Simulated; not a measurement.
# Te2Co6LaY5, PBE: a self-consistent calculation at fixed positions

Program: an electronic-structure code (development build), plane waves with its own PAW datasets. The cell is a crystal's, with a point defect. It was generated, and needn't be a real material.

## Input

Lengths are in Å, energies in eV and positions fractional. Keys for the starting density, mixing and convergence are left out.

```yaml
crystal:
  lattice:
    - [4.203917, -0.04175, 0.036484]
    - [2.153458, -5.415125, -0.000168]
    - [-0.115827, -0.047381, -13.643379]
  atoms:
    - { symbol: Te, position: [0.001489, 0.994824, 0.003139] }
    - { symbol: Te, position: [0.008054, 0.00039, 0.500085] }
    - { symbol: Co, position: [0.691494, 0.617685, 0.74968] }
    - { symbol: Co, position: [0.309375, 0.382415, 0.252028] }
    - { symbol: La, position: [0.002241, 0.000279, 0.752161] }
    - { symbol: "Y", position: [0.985588, 0.002659, 0.247756] }
    - { symbol: Co, position: [0.569026, 0.853651, 0.91259] }
    - { symbol: Co, position: [0.427309, 0.149994, 0.41072] }
    - { symbol: Co, position: [0.417495, 0.145019, 0.090564] }
    - { symbol: Co, position: [0.576912, 0.851761, 0.58638] }
    - { symbol: "Y", position: [0.289834, 0.416415, 0.894017] }
    - { symbol: "Y", position: [0.71646, 0.580231, 0.398251] }
    - { symbol: "Y", position: [0.710832, 0.591486, 0.103458] }
    - { symbol: "Y", position: [0.284903, 0.422044, 0.602242] }
kpoints:
  mp_grid: { grid: [5, 4, 2], shift: [0.0, 0.0, 0.0] }
magnetization:
  spin_polarized: false
scf:
  occupations: { method: fermi_dirac }
  lower_state_search: "off"
hamiltonian:
  pseudopotentials: { kind: paw }
  xc: pbe
basis:
  ecutwfc: 420
```

## Result

- Free energy: -70214.2569 eV per cell, -5015.3041 eV per atom (its zero depends on the PAW datasets)
- Energy extrapolated to zero smearing: -70213.9532 eV per cell
- Valence electrons: 200
- k-points at the start of the run: 22
- Spin: not polarised

Electrons near each atom are the smooth valence density's integral over a sphere (radii in Å: Te 1.40, Co 1.39, La 1.40, Y 1.40). The spheres may overlap, only waves up to 11 Å⁻¹ are summed, and the values aren't ionic charges.

| Atom | Electrons |
|---|---|
| Te 1 | 14.31 |
| Te 2 | 14.31 |
| Co 3 | 16.48 |
| Co 4 | 16.44 |
| La 5 | 8.28 |
| Y 6 | 8.82 |
| Co 7 | 16.69 |
| Co 8 | 16.67 |
| Co 9 | 16.67 |
| Co 10 | 16.70 |
| Y 11 | 8.83 |
| Y 12 | 8.82 |
| Y 13 | 8.81 |
| Y 14 | 8.84 |

Long-wave Fourier components of the smooth valence density, as its integral over the cell times exp(-iG·r), in electrons:

| h k l | d, Å | Re | Im |
|---|---|---|---|
| 0 0 1 | 13.642 | -0.31 | -0.80 |
| 0 0 2 | 6.821 | 16.5 | -0.21 |
| 0 1 0 | 5.393 | 27.7 | 0.72 |
| 0 1 1 | 5.028 | -35.3 | -0.53 |
| 0 1 -1 | 5.003 | 37.8 | 2.43 |
| 0 0 3 | 4.547 | -1.35 | 0.08 |
| 0 1 2 | 4.245 | 41.6 | 0.36 |
| 0 1 -2 | 4.216 | 39.2 | 2.63 |
| 1 1 0 | 3.942 | -33.7 | -0.48 |
| 1 0 0 | 3.890 | -31.7 | -0.83 |
| 1 1 -1 | 3.801 | -24.5 | -0.29 |
| 1 1 1 | 3.774 | 24.3 | -1.10 |
| 1 0 -1 | 3.760 | 23.5 | 0.44 |
| 1 0 1 | 3.723 | -23.3 | -1.49 |

This state isn't known to be the ground state.
